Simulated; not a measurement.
# Pr4O4Br4, PBE: a self-consistent calculation at fixed positions

Program: an electronic-structure code (development build), plane waves with its own PAW datasets. The cell is strained, with displaced atoms. It was generated, and needn't be a real material.

## Input

Lengths are in Å, energies in eV and positions fractional. Keys for the starting density, mixing and convergence are left out.

```yaml
crystal:
  lattice:
    - [7.904283, 0.404592, -0.180742]
    - [0.202296, 3.926466, 0.020443]
    - [3.786227, 0.239827, 7.487195]
  atoms:
    - { symbol: Pr, position: [0.042749, 0.242831, 0.165044] }
    - { symbol: Pr, position: [0.563816, 0.256169, 0.147076] }
    - { symbol: Pr, position: [0.456295, 0.760043, 0.843545] }
    - { symbol: Pr, position: [0.947755, 0.756509, 0.840669] }
    - { symbol: O, position: [0.369435, 0.25582, 0.001181] }
    - { symbol: O, position: [0.873111, 0.245372, 0.003405] }
    - { symbol: O, position: [0.12467, 0.75897, 0.00023] }
    - { symbol: O, position: [0.62924, 0.720107, 0.997711] }
    - { symbol: Br, position: [0.296335, 0.23906, 0.646364] }
    - { symbol: Br, position: [0.803617, 0.249237, 0.638718] }
    - { symbol: Br, position: [0.205016, 0.750007, 0.357066] }
    - { symbol: Br, position: [0.693064, 0.775427, 0.355774] }
kpoints:
  mp_grid: { grid: [3, 5, 3], shift: [0.5, 0.5, 0.5] }
magnetization:
  spin_polarized: false
scf:
  occupations: { method: fermi_dirac }
  lower_state_search: "off"
hamiltonian:
  pseudopotentials: { kind: paw }
  xc: pbe
basis:
  ecutwfc: 420
```

## Result

- Free energy: -41161.5029 eV per cell, -3430.1252 eV per atom (its zero depends on the PAW datasets)
- Energy extrapolated to zero smearing: -41160.6046 eV per cell
- Valence electrons: 104
- k-points at the start of the run: 23
- Spin: not polarised

Electrons near each atom are the smooth valence density's integral over a sphere (radii in Å: Pr 1.40, O 0.95, Br 1.40). The spheres may overlap, only waves up to 11 Å⁻¹ are summed, and the values aren't ionic charges.

| Atom | Electrons |
|---|---|
| Pr 1 | 10.52 |
| Pr 2 | 10.66 |
| Pr 3 | 10.56 |
| Pr 4 | 10.55 |
| O 5 | 5.72 |
| O 6 | 5.76 |
| O 7 | 5.71 |
| O 8 | 5.78 |
| Br 9 | 6.15 |
| Br 10 | 6.16 |
| Br 11 | 6.15 |
| Br 12 | 6.16 |

Long-wave Fourier components of the smooth valence density, as its integral over the cell times exp(-iG·r), in electrons:

| h k l | d, Å | Re | Im |
|---|---|---|---|
| 0 0 1 | 7.571 | 32.4 | 0.02 |
| 1 0 0 | 7.115 | 0.34 | 1.65 |
| 1 0 1 | 6.854 | -0.15 | 0.62 |
| 1 0 -1 | 4.339 | -0.94 | 1.59 |
| 1 0 2 | 4.163 | -0.59 | -0.34 |
| 2 0 1 | 3.933 | -1.49 | 0.04 |
| 0 1 0 | 3.911 | 1.14 | -0.15 |
| 0 0 2 | 3.786 | 5.24 | -0.22 |
| 1 1 0 | 3.560 | 1.66 | -1.23 |
| 2 0 0 | 3.558 | 9.30 | -0.76 |
| 1 1 1 | 3.546 | 1.44 | -1.99 |
| 0 1 1 | 3.494 | -12.1 | 0.11 |
| 0 1 -1 | 3.455 | 10.4 | -0.42 |
| 2 0 2 | 3.427 | -12.3 | 0.63 |

This state isn't known to be the ground state.
